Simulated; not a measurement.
# Co2TaGa, a composed functional: a self-consistent calculation at fixed positions

Program: an electronic-structure code (development build), plane waves with its own PAW datasets. The cell matches entry 1524886 of the Crystallography Open Database, at 0.983 times its volume per atom.

## Input

Lengths are in Å, energies in eV and positions fractional. Keys for the starting density, mixing and convergence are left out.

```yaml
crystal:
  lattice:
    - [0.0, 2.94507, 2.94507]
    - [2.94507, 0.0, 2.94507]
    - [2.94507, 2.94507, 0.0]
  atoms:
    - { symbol: Co, position: [0.25, 0.25, 0.25] }
    - { symbol: Co, position: [0.75, 0.75, 0.75] }
    - { symbol: Ta, position: [0.5, 0.5, 0.5] }
    - { symbol: Ga, position: [0.0, 0.0, 0.0] }
kpoints:
  mp_grid: { grid: [5, 5, 5], shift: [0.0, 0.0, 0.0] }
magnetization:
  spin_polarized: false
scf:
  occupations: { method: fermi_dirac, width: 0.0265 }
  lower_state_search: "off"
hamiltonian:
  pseudopotentials: { kind: paw }
  xc: { exchange: r2scan, correlation: pbe }
basis:
  ecutwfc: 500
```

## Result

- Free energy: -23994.4585 eV per cell, -5998.6146 eV per atom (its zero depends on the PAW datasets)
- Energy extrapolated to zero smearing: -23994.4522 eV per cell
- Valence electrons: 60
- k-points at the start of the run: 10
- Spin: not polarised

Electrons near each atom are the smooth valence density's integral over a sphere (radii in Å: Co 1.39, Ta 1.40, Ga 1.40). The spheres may overlap, only waves up to 11 Å⁻¹ are summed, and the values aren't ionic charges.

| Atom | Electrons |
|---|---|
| Co 1 | 17.24 |
| Co 2 | 17.24 |
| Ta 3 | 11.58 |
| Ga 4 | 12.63 |

Long-wave Fourier components of the smooth valence density, as the integral over the cell of the density times exp(-iG·r), in electrons:

| h k l | d, Å | Re | Im |
|---|---|---|---|
| 0 1 0 | 3.401 | 2.22 | 0.00 |
| 1 0 0 | 3.401 | 2.22 | 0.00 |
| 0 0 1 | 3.401 | 2.22 | 0.00 |
| 1 1 1 | 3.401 | 2.22 | 0.00 |
| 0 1 1 | 2.945 | -9.69 | 0.00 |
| 1 0 1 | 2.945 | -9.69 | 0.00 |
| 1 1 0 | 2.945 | -9.69 | 0.00 |
| 1 -1 0 | 2.083 | 30.6 | 0.00 |
| 0 1 -1 | 2.083 | 30.6 | 0.00 |
| 1 0 -1 | 2.083 | 30.6 | 0.00 |
| 1 2 1 | 2.083 | 30.6 | 0.00 |
| 2 1 1 | 2.083 | 30.6 | 0.00 |
| 1 1 2 | 2.083 | 30.6 | 0.00 |
| 0 2 1 | 1.776 | 3.68 | 0.00 |

This state isn't known to be the ground state. Spin polarisation was switched off, and a magnetic state may lie much lower.
